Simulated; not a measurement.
# Hg4La2, PBE: a self-consistent calculation at fixed positions

Program: an electronic-structure code (development build), plane waves with its own PAW datasets. The cell is strained, with displaced atoms. It was generated, and needn't be a real material.

## Input

Lengths are in Å, energies in eV and positions fractional. Keys for the starting density, mixing and convergence are left out.

```yaml
crystal:
  lattice:
    - [5.027464, -0.091394, -0.051681]
    - [-2.592881, 4.260459, 0.072725]
    - [-0.076062, 0.079678, 7.37162]
  atoms:
    - { symbol: Hg, position: [0.324558, 0.665033, 0.228378] }
    - { symbol: Hg, position: [0.304904, 0.662826, 0.734377] }
    - { symbol: Hg, position: [0.69231, 0.34196, 0.328794] }
    - { symbol: Hg, position: [0.615121, 0.270451, 0.790054] }
    - { symbol: La, position: [0.927034, 0.955211, 0.992618] }
    - { symbol: La, position: [0.029339, 0.004031, 0.500738] }
kpoints:
  mp_grid: { grid: [4, 4, 3], shift: [0.0, 0.5, 0.0] }
magnetization:
  spin_polarized: false
scf:
  occupations: { method: fermi_dirac }
  lower_state_search: "off"
hamiltonian:
  pseudopotentials: { kind: paw }
  xc: pbe
basis:
  ecutwfc: 420
```

## Result

- Free energy: -67756.2123 eV per cell, -11292.7021 eV per atom (its zero depends on the PAW datasets)
- Energy extrapolated to zero smearing: -67756.1327 eV per cell
- Valence electrons: 102
- k-points at the start of the run: 24
- Spin: not polarised

Electrons near each atom are the smooth valence density's integral over a sphere (radii in Å: Hg 1.40, La 1.40). The spheres may overlap, only waves up to 11 Å⁻¹ are summed, and the values aren't ionic charges.

| Atom | Electrons |
|---|---|
| Hg 1 | 18.66 |
| Hg 2 | 18.72 |
| Hg 3 | 18.70 |
| Hg 4 | 18.74 |
| La 5 | 8.20 |
| La 6 | 8.23 |

Long-wave Fourier components of the smooth valence density, as its integral over the cell times exp(-iG·r), in electrons:

| h k l | d, Å | Re | Im |
|---|---|---|---|
| 0 0 1 | 7.369 | -3.48 | 2.15 |
| 1 -1 0 | 4.386 | -23.8 | -0.12 |
| 1 0 0 | 4.247 | -17.7 | -2.05 |
| 0 1 0 | 4.212 | -14.3 | -0.22 |
| 1 -1 -1 | 3.817 | -0.33 | 6.48 |
| 1 -1 1 | 3.723 | 4.00 | 3.57 |
| 0 1 1 | 3.691 | 6.05 | 9.51 |
| 1 0 -1 | 3.689 | -4.46 | 3.01 |
| 0 0 2 | 3.685 | -38.0 | 12.9 |
| 1 0 1 | 3.670 | 2.13 | -5.22 |
| 0 1 -1 | 3.624 | -0.41 | -0.94 |
| 1 -1 -2 | 2.862 | 13.1 | 0.78 |
| 0 1 2 | 2.803 | 41.9 | -6.12 |
| 1 0 -2 | 2.792 | 43.5 | 14.2 |

This state isn't known to be the ground state.
